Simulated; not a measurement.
# Ti6Ge2C4, r2SCAN: a self-consistent calculation at fixed positions

Program: an electronic-structure code (development build), plane waves with its own PAW datasets. The cell is a known structure type with other elements put in, at an estimated volume. It was generated, and needn't be a real material.

## Input

Lengths are in Å, energies in eV and positions fractional. Keys for the starting density, mixing and convergence are left out.

```yaml
crystal:
  lattice:
    - [1.547259, 2.679928, 0.0]
    - [-1.547259, 2.679928, 0.0]
    - [0.0, 0.0, 17.836871]
  atoms:
    - { symbol: Ti, position: [0.0, 0.0, 0.0] }
    - { symbol: Ti, position: [0.0, 0.0, 0.5] }
    - { symbol: Ti, position: [0.66667, 0.66666, 0.1355] }
    - { symbol: Ti, position: [0.33334, 0.33333, 0.6355] }
    - { symbol: Ti, position: [0.66667, 0.66666, 0.3645] }
    - { symbol: Ti, position: [0.33333, 0.33333, 0.8645] }
    - { symbol: Ge, position: [0.0, 0.0, 0.25] }
    - { symbol: Ge, position: [0.0, 0.0, 0.75] }
    - { symbol: C, position: [0.33333, 0.33334, 0.0722] }
    - { symbol: C, position: [0.66666, 0.66667, 0.5722] }
    - { symbol: C, position: [0.33333, 0.33334, 0.4278] }
    - { symbol: C, position: [0.66667, 0.66667, 0.9278] }
kpoints:
  mp_grid: { grid: [7, 7, 1], shift: [0.0, 0.0, 0.0] }
magnetization:
  spin_polarized: false
scf:
  occupations: { method: fermi_dirac }
  lower_state_search: "off"
hamiltonian:
  pseudopotentials: { kind: paw }
  xc: r2scan
basis:
  ecutwfc: 500
```

## Result

- Free energy: -24650.2134 eV per cell, -2054.1845 eV per atom (its zero depends on the PAW datasets)
- Energy extrapolated to zero smearing: -24650.1481 eV per cell
- Valence electrons: 116
- k-points at the start of the run: 8
- Spin: not polarised

Electrons near each atom are the smooth valence density's integral over a sphere (radii in Å: Ti 1.40, Ge 1.40, C 1.06). The spheres may overlap, only waves up to 11 Å⁻¹ are summed, and the values aren't ionic charges.

| Atom | Electrons |
|---|---|
| Ti 1 | 11.38 |
| Ti 2 | 11.38 |
| Ti 3 | 11.28 |
| Ti 4 | 11.28 |
| Ti 5 | 11.28 |
| Ti 6 | 11.28 |
| Ge 7 | 13.14 |
| Ge 8 | 13.14 |
| C 9 | 3.97 |
| C 10 | 3.97 |
| C 11 | 3.97 |
| C 12 | 3.97 |

Long-wave Fourier components of the smooth valence density, as its integral over the cell times exp(-iG·r), in electrons:

| h k l | d, Å | Re | Im |
|---|---|---|---|
| 0 0 2 | 8.918 | -0.71 | 0.00 |
| 0 0 4 | 4.459 | 2.68 | 0.00 |
| 0 0 6 | 2.973 | -2.58 | 0.00 |
| 1 1 0 | 2.680 | 13.9 | 0.00 |
| 0 1 0 | 2.680 | 13.9 | 0.00 |
| 1 0 0 | 2.680 | 13.9 | 0.00 |
| 0 1 1 | 2.650 | 13.8 | 0.00 |
| 0 1 -1 | 2.650 | -13.8 | 0.00 |
| 1 1 1 | 2.650 | -13.8 | 0.00 |
| 1 1 -1 | 2.650 | 13.8 | 0.00 |
| 1 0 1 | 2.650 | 13.8 | 0.00 |
| 1 0 -1 | 2.650 | -13.8 | 0.00 |
| 1 1 2 | 2.567 | -5.77 | 0.00 |
| 1 1 -2 | 2.567 | -5.77 | 0.00 |

This state isn't known to be the ground state.
